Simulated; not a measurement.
# AlAs, PBE with spin-orbit coupling: a self-consistent calculation at fixed positions

Program: an electronic-structure code (development build), plane waves with its own PAW datasets. The cell is a known structure type with other elements put in, at an estimated volume. It was generated, and needn't be a real material.

## Input

Lengths are in Å, energies in eV and positions fractional. Keys for the starting density, mixing and convergence are left out.

```yaml
crystal:
  lattice:
    - [0.0, 2.62233, 2.62233]
    - [2.62233, 0.0, 2.62233]
    - [2.62233, 2.62233, 0.0]
  atoms:
    - { symbol: Al, position: [0.0, 0.0, 0.0] }
    - { symbol: As, position: [0.5, 0.5, 0.5] }
kpoints:
  mp_grid: { grid: [6, 6, 6], shift: [0.0, 0.0, 0.0] }
magnetization:
  noncollinear: true
  spin_orbit: true
scf:
  occupations: { method: fermi_dirac }
hamiltonian:
  pseudopotentials: { kind: paw_fr }
  xc: pbe
basis:
  ecutwfc: 420
```

## Result

- Free energy: -5394.1861 eV per cell, -2697.0930 eV per atom (its zero depends on the PAW datasets)
- Energy extrapolated to zero smearing: -5394.1712 eV per cell
- Valence electrons: 18
- k-points at the start of the run: 16
- Spin: spinor wavefunctions, with every site's spin moment under 0.01 μB

Electrons near each atom are the smooth valence density's integral over a sphere (radii in Å: Al 1.40, As 1.40). The spheres may overlap, only waves up to 11 Å⁻¹ are summed, and the values aren't ionic charges.

| Atom | Electrons |
|---|---|
| Al 1 | 2.10 |
| As 2 | 14.29 |

Long-wave Fourier components of the smooth valence density, as its integral over the cell times exp(-iG·r), in electrons:

| h k l | d, Å | Re | Im |
|---|---|---|---|
| 0 1 0 | 3.028 | -9.67 | 0.00 |
| 1 0 0 | 3.028 | -9.67 | 0.00 |
| 1 1 1 | 3.028 | -9.67 | 0.00 |
| 0 0 1 | 3.028 | -9.67 | 0.00 |
| 0 1 1 | 2.622 | 9.32 | 0.00 |
| 1 0 1 | 2.622 | 9.32 | 0.00 |
| 1 1 0 | 2.622 | 9.32 | 0.00 |
| 1 -1 0 | 1.854 | 6.40 | 0.00 |
| 1 2 1 | 1.854 | 6.40 | 0.00 |
| 2 1 1 | 1.854 | 6.40 | 0.00 |
| 0 1 -1 | 1.854 | 6.40 | 0.00 |
| 1 0 -1 | 1.854 | 6.40 | 0.00 |
| 1 1 2 | 1.854 | 6.40 | 0.00 |
| 0 2 1 | 1.581 | -5.56 | 0.00 |

This state isn't known to be the ground state.
